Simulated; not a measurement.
# Fe2Sb2, a composed functional: a self-consistent calculation at fixed positions

Program: an electronic-structure code (development build), plane waves with its own PAW datasets. The cell matches entry 9008894 of the Crystallography Open Database, at 1.000 times its volume per atom.

## Input

Lengths are in Å, energies in eV and positions fractional. Keys for the starting density, mixing and convergence are left out.

```yaml
crystal:
  lattice:
    - [4.0603877, 0.0, 0.0]
    - [-2.03019385, 3.51639575, 0.0]
    - [0.0, 0.0, 5.13048987]
  atoms:
    - { symbol: Fe, position: [0.0, 0.0, 0.0], spin: 4.0 }
    - { symbol: Fe, position: [0.0, 0.0, 0.5], spin: 4.0 }
    - { symbol: Sb, position: [0.33333, 0.66667, 0.25], spin: 0.0 }
    - { symbol: Sb, position: [0.66666, 0.33333, 0.75], spin: 0.0 }
kpoints:
  mp_grid: { grid: [5, 5, 4], shift: [0, 0, 0] }
magnetization:
  spin_polarized: true
scf:
  occupations: { method: fermi_dirac }
hamiltonian:
  pseudopotentials: { kind: paw }
  xc:
    exchange: hjs_pbesol
    correlation: pbesol
    exx: { coeff: 0.191, omega: 0.16 }
basis:
  ecutwfc: 420
```

## Result

- Free energy: -21763.2789 eV per cell, -5440.8197 eV per atom (its zero depends on the PAW datasets)
- Energy extrapolated to zero smearing: -21763.2613 eV per cell
- Valence electrons: 62
- k-points at the start of the run: 15
- Spin: collinear
- Total spin moment of the cell: about 5.1 μB

Electrons near each atom are the smooth valence density's integral over a sphere (radii in Å: Fe 1.40, Sb 1.40). The spheres may overlap, only waves up to 11 Å⁻¹ are summed, and the values aren't ionic charges. The spin moments are the program's own, from other spheres that don't overlap.

| Atom | Electrons | Spin moment, μB |
|---|---|---|
| Fe 1 | 15.75 | 2.72 |
| Fe 2 | 15.75 | 2.72 |
| Sb 3 | 13.26 | -0.09 |
| Sb 4 | 13.26 | -0.09 |

Long-wave Fourier components of the smooth valence density, as its integral over the cell times exp(-iG·r), in electrons:

| h k l | d, Å | Re | Im |
|---|---|---|---|
| 0 1 0 | 3.516 | 14.8 | 0.00 |
| 1 0 0 | 3.516 | 14.8 | 0.00 |
| 1 -1 0 | 3.516 | 14.8 | 0.00 |
| 0 1 1 | 2.901 | 14.9 | 0.00 |
| 0 1 -1 | 2.901 | -14.9 | 0.00 |
| 1 0 1 | 2.901 | -14.9 | 0.00 |
| 1 0 -1 | 2.901 | 14.9 | 0.00 |
| 1 -1 1 | 2.901 | 14.9 | 0.00 |
| 1 -1 -1 | 2.901 | -14.9 | 0.00 |
| 0 0 2 | 2.565 | 5.15 | 0.00 |
| 0 1 2 | 2.072 | 23.5 | 0.00 |
| 0 1 -2 | 2.072 | 23.3 | 0.00 |
| 1 0 2 | 2.072 | 23.5 | 0.00 |
| 1 0 -2 | 2.072 | 23.3 | 0.00 |

This state isn't known to be the ground state.
